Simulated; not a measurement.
# Ti2Bi4S8K2, r2SCAN: a self-consistent calculation at fixed positions

Program: an electronic-structure code (development build), plane waves with its own PAW datasets. The cell is a known structure type with other elements put in, at an estimated volume. It was generated, and needn't be a real material.

## Input

Lengths are in Å, energies in eV and positions fractional. Keys for the starting density, mixing and convergence are left out.

```yaml
crystal:
  lattice:
    - [4.00164532, 0.0, 0.0]
    - [2.00082216, -6.84114029, 0.0]
    - [0.0, 0.0, -14.16816631]
  atoms:
    - { symbol: Ti, position: [0.1484, 0.7032, 0.5202] }
    - { symbol: Ti, position: [0.8516, 0.2968, 0.0202] }
    - { symbol: Bi, position: [0.38567, 0.22866, 0.82351] }
    - { symbol: Bi, position: [0.61433, 0.77134, 0.32351] }
    - { symbol: S, position: [0.2556, 0.4888, 0.368] }
    - { symbol: S, position: [0.7444, 0.5112, 0.868] }
    - { symbol: S, position: [0.2681, 0.4638, 0.637] }
    - { symbol: S, position: [0.7319, 0.5362, 0.137] }
    - { symbol: Bi, position: [0.65449, 0.69102, 0.70689] }
    - { symbol: Bi, position: [0.34551, 0.30898, 0.20689] }
    - { symbol: S, position: [0.0168, 0.9664, 0.7745] }
    - { symbol: S, position: [0.9832, 0.0336, 0.2745] }
    - { symbol: K, position: [0.1122, 0.7756, 0.9955] }
    - { symbol: K, position: [0.8878, 0.2244, 0.4955] }
    - { symbol: S, position: [0.4318, 0.1364, 0.0001] }
    - { symbol: S, position: [0.5682, 0.8636, 0.5001] }
kpoints:
  mp_grid: { grid: [5, 3, 2], shift: [0.0, 0.0, 0.0] }
magnetization:
  spin_polarized: false
scf:
  occupations: { method: fermi_dirac }
  lower_state_search: "off"
hamiltonian:
  pseudopotentials: { kind: paw }
  xc: r2scan
basis:
  ecutwfc: 500
```

## Result

- Free energy: -64994.2192 eV per cell, -4062.1387 eV per atom (its zero depends on the PAW datasets)
- Energy extrapolated to zero smearing: -64994.0566 eV per cell
- Valence electrons: 150
- k-points at the start of the run: 16
- Spin: not polarised

Electrons near each atom are the smooth valence density's integral over a sphere (radii in Å: Ti 1.40, Bi 1.40, S 1.32, K 1.40). The spheres may overlap, only waves up to 11 Å⁻¹ are summed, and the values aren't ionic charges.

| Atom | Electrons |
|---|---|
| Ti 1 | 11.13 |
| Ti 2 | 11.13 |
| Bi 3 | 12.72 |
| Bi 4 | 12.72 |
| S 5 | 5.39 |
| S 6 | 5.39 |
| S 7 | 5.43 |
| S 8 | 5.43 |
| Bi 9 | 12.76 |
| Bi 10 | 12.76 |
| S 11 | 5.29 |
| S 12 | 5.29 |
| K 13 | 7.85 |
| K 14 | 7.85 |
| S 15 | 5.59 |
| S 16 | 5.59 |

Long-wave Fourier components of the smooth valence density, as its integral over the cell times exp(-iG·r), in electrons:

| h k l | d, Å | Re | Im |
|---|---|---|---|
| 0 0 2 | 7.084 | -3.74 | 6.08 |
| 0 1 0 | 6.841 | -13.1 | 0.00 |
| 0 1 1 | 6.161 | -4.16 | -27.3 |
| 0 1 -1 | 6.161 | 4.16 | -27.3 |
| 0 1 2 | 4.921 | 1.48 | 10.6 |
| 0 1 -2 | 4.921 | 1.48 | -10.6 |
| 0 1 3 | 3.887 | 3.66 | 21.0 |
| 0 1 -3 | 3.887 | -3.66 | 21.0 |
| 1 0 0 | 3.841 | -6.64 | 0.00 |
| 1 1 0 | 3.841 | -6.64 | 0.00 |
| 1 0 1 | 3.707 | -1.15 | 2.29 |
| 1 0 -1 | 3.707 | 1.15 | 2.29 |
| 1 1 1 | 3.707 | 1.15 | -2.29 |
| 1 1 -1 | 3.707 | -1.15 | -2.29 |

This state isn't known to be the ground state.
